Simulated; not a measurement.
# Ru2Sn2Gd2, r2SCAN: a self-consistent calculation at fixed positions

Program: an electronic-structure code (development build), plane waves with its own PAW datasets. The cell is a known structure type with other elements put in, then strained and with its atoms displaced. It was generated, and needn't be a real material.

## Input

Lengths are in Å, energies in eV and positions fractional. Keys for the starting density, mixing and convergence are left out.

```yaml
crystal:
  lattice:
    - [4.485576, -0.068531, -0.00305]
    - [-0.068531, 4.474182, 0.041388]
    - [-0.004813, 0.06532, 7.001112]
  atoms:
    - { symbol: Ru, position: [0.744679, 0.231678, 0.022278] }
    - { symbol: Ru, position: [0.271318, 0.70503, 0.000867] }
    - { symbol: Sn, position: [0.25797, 0.269311, 0.185234] }
    - { symbol: Sn, position: [0.791987, 0.743044, 0.84016] }
    - { symbol: Gd, position: [0.273124, 0.226562, 0.692118] }
    - { symbol: Gd, position: [0.757139, 0.692319, 0.329729] }
kpoints:
  mp_grid: { grid: [4, 4, 3], shift: [0.5, 0.0, 0.0] }
magnetization:
  spin_polarized: false
scf:
  occupations: { method: fermi_dirac }
  lower_state_search: standard
hamiltonian:
  pseudopotentials: { kind: paw }
  xc: r2scan
basis:
  ecutwfc: 500
```

## Result

- Free energy: -42536.9722 eV per cell, -7089.4954 eV per atom (its zero depends on the PAW datasets)
- Energy extrapolated to zero smearing: -42536.8276 eV per cell
- Valence electrons: 96
- k-points at the start of the run: 24
- Spin: not polarised

Electrons near each atom are the smooth valence density's integral over a sphere (radii in Å: Ru 1.40, Sn 1.40, Gd 1.40). The spheres may overlap, only waves up to 11 Å⁻¹ are summed, and the values aren't ionic charges.

| Atom | Electrons |
|---|---|
| Ru 1 | 15.41 |
| Ru 2 | 15.51 |
| Sn 3 | 12.81 |
| Sn 4 | 12.71 |
| Gd 5 | 15.82 |
| Gd 6 | 15.84 |

Long-wave Fourier components of the smooth valence density, as its integral over the cell times exp(-iG·r), in electrons:

| h k l | d, Å | Re | Im |
|---|---|---|---|
| 0 0 1 | 7.000 | 27.3 | -2.13 |
| 1 0 0 | 4.484 | -1.22 | -0.13 |
| 0 1 0 | 4.472 | -6.71 | -1.09 |
| 0 1 1 | 3.801 | 1.89 | 6.10 |
| 1 0 -1 | 3.777 | -7.56 | -0.91 |
| 1 0 1 | 3.774 | 6.70 | 0.07 |
| 0 1 -1 | 3.737 | -4.20 | -6.20 |
| 0 0 2 | 3.500 | -4.19 | 0.64 |
| 1 -1 0 | 3.216 | 18.1 | -4.58 |
| 1 1 0 | 3.119 | -17.9 | 2.92 |
| 1 -1 -1 | 2.938 | -20.9 | 5.17 |
| 1 -1 1 | 2.907 | -17.0 | 7.92 |
| 1 1 1 | 2.862 | 16.6 | 3.99 |
| 1 1 -1 | 2.836 | 22.0 | 7.39 |

This state isn't known to be the ground state.
